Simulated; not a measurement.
# Sn2Si2O7, a composed functional: a self-consistent calculation at fixed positions

Program: an electronic-structure code (development build), plane waves with its own PAW datasets. The cell is a known structure type with other elements put in, then strained and with its atoms displaced. It was generated, and needn't be a real material.

## Input

Lengths are in Å, energies in eV and positions fractional. Keys for the starting density, mixing and convergence are left out.

```yaml
crystal:
  lattice:
    - [3.184582, 4.274451, 0.092134]
    - [3.37072, -4.417797, 0.009559]
    - [0.972387, -0.06683, -4.704356]
  atoms:
    - { symbol: Sn, position: [0.318786, 0.666051, 0.020867] }
    - { symbol: Sn, position: [0.698644, 0.284187, 0.041485] }
    - { symbol: Si, position: [0.256664, 0.237279, 0.590832] }
    - { symbol: Si, position: [0.786683, 0.781226, 0.360799] }
    - { symbol: O, position: [0.005158, 0.984061, 0.46527] }
    - { symbol: O, position: [0.387645, 0.406036, 0.264605] }
    - { symbol: O, position: [0.630608, 0.590868, 0.744143] }
    - { symbol: O, position: [0.440555, 0.094165, 0.803912] }
    - { symbol: O, position: [0.918706, 0.598961, 0.228899] }
    - { symbol: O, position: [0.580296, 0.94004, 0.178014] }
    - { symbol: O, position: [0.077984, 0.408664, 0.777844] }
kpoints:
  mp_grid: { grid: [4, 4, 4], shift: [0.0, 0.0, 0.0] }
magnetization:
  spin_polarized: false
scf:
  occupations: { method: fermi_dirac, width: 0.0157 }
  lower_state_search: "off"
hamiltonian:
  pseudopotentials: { kind: paw }
  xc: { exchange: { rpbe: 0.77, pbe: 0.23 }, correlation: vwn5 }
basis:
  ecutwfc: 420
```

## Result

- Free energy: -17517.6256 eV per cell, -1592.5114 eV per atom (its zero depends on the PAW datasets)
- Energy extrapolated to zero smearing: -17517.6251 eV per cell
- Valence electrons: 78
- k-points at the start of the run: 36
- Spin: not polarised

Electrons near each atom are the smooth valence density's integral over a sphere (radii in Å: Sn 1.40, Si 1.40, O 0.95). The spheres may overlap, only waves up to 11 Å⁻¹ are summed, and the values aren't ionic charges.

| Atom | Electrons |
|---|---|
| Sn 1 | 12.74 |
| Sn 2 | 12.81 |
| Si 3 | 5.13 |
| Si 4 | 6.38 |
| O 5 | 5.94 |
| O 6 | 5.98 |
| O 7 | 5.74 |
| O 8 | 5.83 |
| O 9 | 5.96 |
| O 10 | 5.94 |
| O 11 | 5.79 |

Long-wave Fourier components of the smooth valence density, as its integral over the cell times exp(-iG·r), in electrons:

| h k l | d, Å | Re | Im |
|---|---|---|---|
| 0 1 0 | 5.269 | -10.6 | -1.56 |
| 1 0 0 | 5.078 | -10.3 | 1.44 |
| 0 0 1 | 4.718 | 17.6 | -5.43 |
| 1 -1 0 | 4.342 | -6.56 | 0.93 |
| 0 1 1 | 3.844 | -4.14 | -1.68 |
| 1 0 1 | 3.717 | -8.79 | 0.78 |
| 0 1 -1 | 3.259 | -12.8 | -0.47 |
| 1 0 -1 | 3.244 | -16.7 | 1.15 |
| 1 -1 -1 | 3.227 | -21.6 | 2.85 |
| 1 1 0 | 3.218 | 3.12 | 4.11 |
| 1 -1 1 | 3.164 | -21.3 | 4.92 |
| 1 1 1 | 2.925 | 17.1 | -3.17 |
| 1 -2 0 | 2.679 | 6.44 | -5.28 |
| 0 2 0 | 2.635 | 3.63 | -3.36 |

This state isn't known to be the ground state.
